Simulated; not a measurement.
# Zr4Bi2S2, a composed functional: a self-consistent calculation at fixed positions

Program: an electronic-structure code (development build), plane waves with its own PAW datasets. The cell is a known structure type with other elements put in, at an estimated volume. It was generated, and needn't be a real material.

## Input

Lengths are in Å, energies in eV and positions fractional. Keys for the starting density, mixing and convergence are left out.

```yaml
crystal:
  lattice:
    - [1.872868, 3.2439, 0.0]
    - [-1.872868, 3.2439, 0.0]
    - [0.0, 0.0, 13.357144]
  atoms:
    - { symbol: Zr, position: [0.33333, 0.33334, 0.099] }
    - { symbol: Zr, position: [0.66666, 0.66667, 0.599] }
    - { symbol: Zr, position: [0.33333, 0.33334, 0.401] }
    - { symbol: Zr, position: [0.66667, 0.66667, 0.901] }
    - { symbol: Bi, position: [0.0, 0.0, 0.0] }
    - { symbol: Bi, position: [0.0, 0.0, 0.5] }
    - { symbol: S, position: [0.66667, 0.66666, 0.25] }
    - { symbol: S, position: [0.33334, 0.33333, 0.75] }
kpoints:
  mp_grid: { grid: [6, 6, 2], shift: [0.0, 0.0, 0.0] }
magnetization:
  spin_polarized: false
scf:
  occupations: { method: fermi_dirac, width: 0.0366 }
  lower_state_search: "off"
hamiltonian:
  pseudopotentials: { kind: paw }
  xc: { exchange: { pbe: 0.67, slater: 0.33 }, correlation: pbe }
basis:
  ecutwfc: 420
```

## Result

- Free energy: -42828.3275 eV per cell, -5353.5409 eV per atom (its zero depends on the PAW datasets)
- Energy extrapolated to zero smearing: -42828.3155 eV per cell
- Valence electrons: 90
- k-points at the start of the run: 14
- Spin: not polarised

Electrons near each atom are the smooth valence density's integral over a sphere (radii in Å: Zr 1.40, Bi 1.40, S 1.32). The spheres may overlap, only waves up to 11 Å⁻¹ are summed, and the values aren't ionic charges.

| Atom | Electrons |
|---|---|
| Zr 1 | 10.44 |
| Zr 2 | 10.44 |
| Zr 3 | 10.44 |
| Zr 4 | 10.44 |
| Bi 5 | 13.90 |
| Bi 6 | 13.90 |
| S 7 | 5.21 |
| S 8 | 5.21 |

Long-wave Fourier components of the smooth valence density, as its integral over the cell times exp(-iG·r), in electrons:

| h k l | d, Å | Re | Im |
|---|---|---|---|
| 0 0 2 | 6.679 | 28.9 | 0.00 |
| 0 0 4 | 3.339 | 3.02 | 0.00 |
| 0 1 0 | 3.244 | 1.31 | 0.00 |
| 1 0 0 | 3.244 | 1.31 | 0.00 |
| 1 1 0 | 3.244 | 1.31 | 0.00 |
| 0 1 1 | 3.152 | -7.66 | 0.00 |
| 0 1 -1 | 3.152 | 7.66 | 0.00 |
| 1 1 1 | 3.152 | 7.66 | 0.00 |
| 1 1 -1 | 3.152 | -7.66 | 0.00 |
| 1 0 1 | 3.152 | -7.66 | 0.00 |
| 1 0 -1 | 3.152 | 7.66 | 0.00 |
| 0 1 2 | 2.918 | 13.9 | 0.00 |
| 0 1 -2 | 2.918 | 13.9 | 0.00 |
| 1 0 2 | 2.918 | 13.9 | 0.00 |

This state isn't known to be the ground state.
